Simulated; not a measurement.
# Li2B2O4, PBE: a self-consistent calculation at fixed positions

Program: an electronic-structure code (development build), plane waves with its own PAW datasets. The cell matches entry 9009881 of the Crystallography Open Database, at 1.030 times its volume per atom.

## Input

Lengths are in Å, energies in eV and positions fractional. Keys for the starting density, mixing and convergence are left out.

```yaml
crystal:
  lattice:
    - [0.0, 4.237363, 0.0]
    - [4.237363, 0.0, 0.0]
    - [2.118682, 2.118682, -3.287615]
  atoms:
    - { symbol: Li, position: [0.5, 0.5, 0.0] }
    - { symbol: Li, position: [0.25, 0.75, 0.5] }
    - { symbol: B, position: [0.0, 0.0, 0.0] }
    - { symbol: B, position: [0.75, 0.25, 0.5] }
    - { symbol: O, position: [0.375, 0.2824, 0.75] }
    - { symbol: O, position: [0.7176, 0.125, 0.25] }
    - { symbol: O, position: [0.875, 0.9676, 0.75] }
    - { symbol: O, position: [0.0324, 0.625, 0.25] }
kpoints:
  mp_grid: { grid: [5, 5, 6], shift: [0.0, 0.0, 0.0] }
magnetization:
  spin_polarized: false
scf:
  occupations: { method: fermi_dirac }
  lower_state_search: "off"
hamiltonian:
  pseudopotentials: { kind: paw }
  xc: pbe
basis:
  ecutwfc: 420
```

## Result

- Free energy: -3000.0907 eV per cell, -375.0113 eV per atom (its zero depends on the PAW datasets)
- Energy extrapolated to zero smearing: -3000.0907 eV per cell
- Valence electrons: 36
- k-points at the start of the run: 48
- Spin: not polarised

Electrons near each atom are the smooth valence density's integral over a sphere (radii in Å: Li 1.40, B 1.15, O 0.95). The spheres may overlap, only waves up to 11 Å⁻¹ are summed, and the values aren't ionic charges.

| Atom | Electrons |
|---|---|
| Li 1 | 3.66 |
| Li 2 | 3.66 |
| B 3 | 4.74 |
| B 4 | 4.74 |
| O 5 | 5.96 |
| O 6 | 5.96 |
| O 7 | 5.96 |
| O 8 | 5.96 |

Long-wave Fourier components of the smooth valence density, as its integral over the cell times exp(-iG·r), in electrons:

| h k l | d, Å | Re | Im |
|---|---|---|---|
| 0 1 1 | 3.562 | 3.24 | 3.24 |
| 1 0 1 | 3.562 | 3.24 | -3.24 |
| 0 1 0 | 3.562 | 3.24 | -3.24 |
| 1 0 0 | 3.562 | 3.24 | 3.24 |
| 1 1 0 | 2.215 | 4.42 | 11.8 |
| 1 1 2 | 2.215 | 4.42 | -11.8 |
| 1 -1 1 | 2.215 | 4.42 | 11.8 |
| 1 -1 -1 | 2.215 | 4.42 | -11.8 |
| 0 2 1 | 2.119 | -5.08 | 0.00 |
| 2 0 1 | 2.119 | -5.08 | 0.00 |
| 0 1 2 | 1.947 | -3.42 | 3.42 |
| 0 1 -1 | 1.947 | -3.42 | -3.42 |
| 1 0 2 | 1.947 | -3.42 | -3.42 |
| 1 0 -1 | 1.947 | -3.42 | 3.42 |

This state isn't known to be the ground state.
